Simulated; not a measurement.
# AuZn2CuNa4Mg2Pb2, a composed functional: a self-consistent calculation at fixed positions

Program: an electronic-structure code (development build), plane waves with its own PAW datasets. The cell is a stack of two films. It was generated, and needn't be a real material.

## Input

Lengths are in Å, energies in eV and positions fractional. Keys for the starting density, mixing and convergence are left out.

```yaml
crystal:
  lattice:
    - [4.76882, 0.032999, -0.013333]
    - [2.412988, 4.123716, -0.004605]
    - [-0.044282, 0.007906, 15.383929]
  atoms:
    - { symbol: Au, position: [0.472778, 0.744642, 0.023969] }
    - { symbol: Zn, position: [0.793291, 0.114275, 0.063765] }
    - { symbol: Zn, position: [0.483091, 0.756839, 0.16289] }
    - { symbol: Cu, position: [0.137071, 0.433143, 0.121343] }
    - { symbol: Na, position: [0.34715, 0.422077, 0.66129] }
    - { symbol: Na, position: [0.018468, 0.062462, 0.278403] }
    - { symbol: Na, position: [0.353195, 0.423494, 0.913487] }
    - { symbol: Na, position: [0.04278, 0.072514, 0.53807] }
    - { symbol: Mg, position: [0.692388, 0.734465, 0.406544] }
    - { symbol: Mg, position: [0.689817, 0.748566, 0.785913] }
    - { symbol: Pb, position: [0.341258, 0.444141, 0.408801] }
    - { symbol: Pb, position: [0.027565, 0.077771, 0.783202] }
kpoints:
  mp_grid: { grid: [5, 5, 2], shift: [0.0, 0.5, 0.5] }
magnetization:
  spin_polarized: true
scf:
  occupations: { method: fermi_dirac }
hamiltonian:
  pseudopotentials: { kind: paw }
  xc: { exchange: { rpbe: 0.75, b88: 0.25 }, correlation: pbesol }
basis:
  ecutwfc: 420
```

## Result

- Free energy: -60193.1546 eV per cell, -5016.0962 eV per atom (its zero depends on the PAW datasets)
- Energy extrapolated to zero smearing: -60193.0866 eV per cell
- Valence electrons: 146
- k-points at the start of the run: 25
- Spin: collinear, with every site's spin moment under 0.01 μB

Electrons near each atom are the smooth valence density's integral over a sphere (radii in Å: Au 1.40, Zn 1.40, Cu 1.40, Na 1.40, Mg 1.40, Pb 1.40). The spheres may overlap, only waves up to 11 Å⁻¹ are summed, and the values aren't ionic charges.

| Atom | Electrons |
|---|---|
| Au 1 | 18.02 |
| Zn 2 | 11.02 |
| Zn 3 | 11.57 |
| Cu 4 | 18.15 |
| Na 5 | 8.27 |
| Na 6 | 8.29 |
| Na 7 | 8.38 |
| Na 8 | 8.24 |
| Mg 9 | 9.02 |
| Mg 10 | 9.00 |
| Pb 11 | 12.22 |
| Pb 12 | 12.22 |

Long-wave Fourier components of the smooth valence density, as its integral over the cell times exp(-iG·r), in electrons:

| h k l | d, Å | Re | Im |
|---|---|---|---|
| 0 0 1 | 15.384 | 27.1 | -14.9 |
| 0 0 2 | 7.692 | 8.94 | -13.2 |
| 0 0 3 | 5.128 | -6.76 | -45.1 |
| 1 1 0 | 4.149 | 6.54 | -8.62 |
| 0 1 0 | 4.107 | -8.73 | 6.17 |
| 1 0 0 | 4.099 | -6.43 | -16.4 |
| 1 1 -1 | 4.010 | 2.05 | -13.8 |
| 1 1 1 | 4.001 | -5.72 | -2.73 |
| 0 1 1 | 3.969 | 1.22 | 14.9 |
| 0 1 -1 | 3.967 | -9.37 | 1.44 |
| 1 0 -1 | 3.966 | -6.40 | -2.62 |
| 1 0 1 | 3.956 | -14.8 | 0.29 |
| 0 0 4 | 3.846 | -9.44 | -10.5 |
| 1 1 -2 | 3.658 | 8.30 | 1.98 |

This state isn't known to be the ground state.
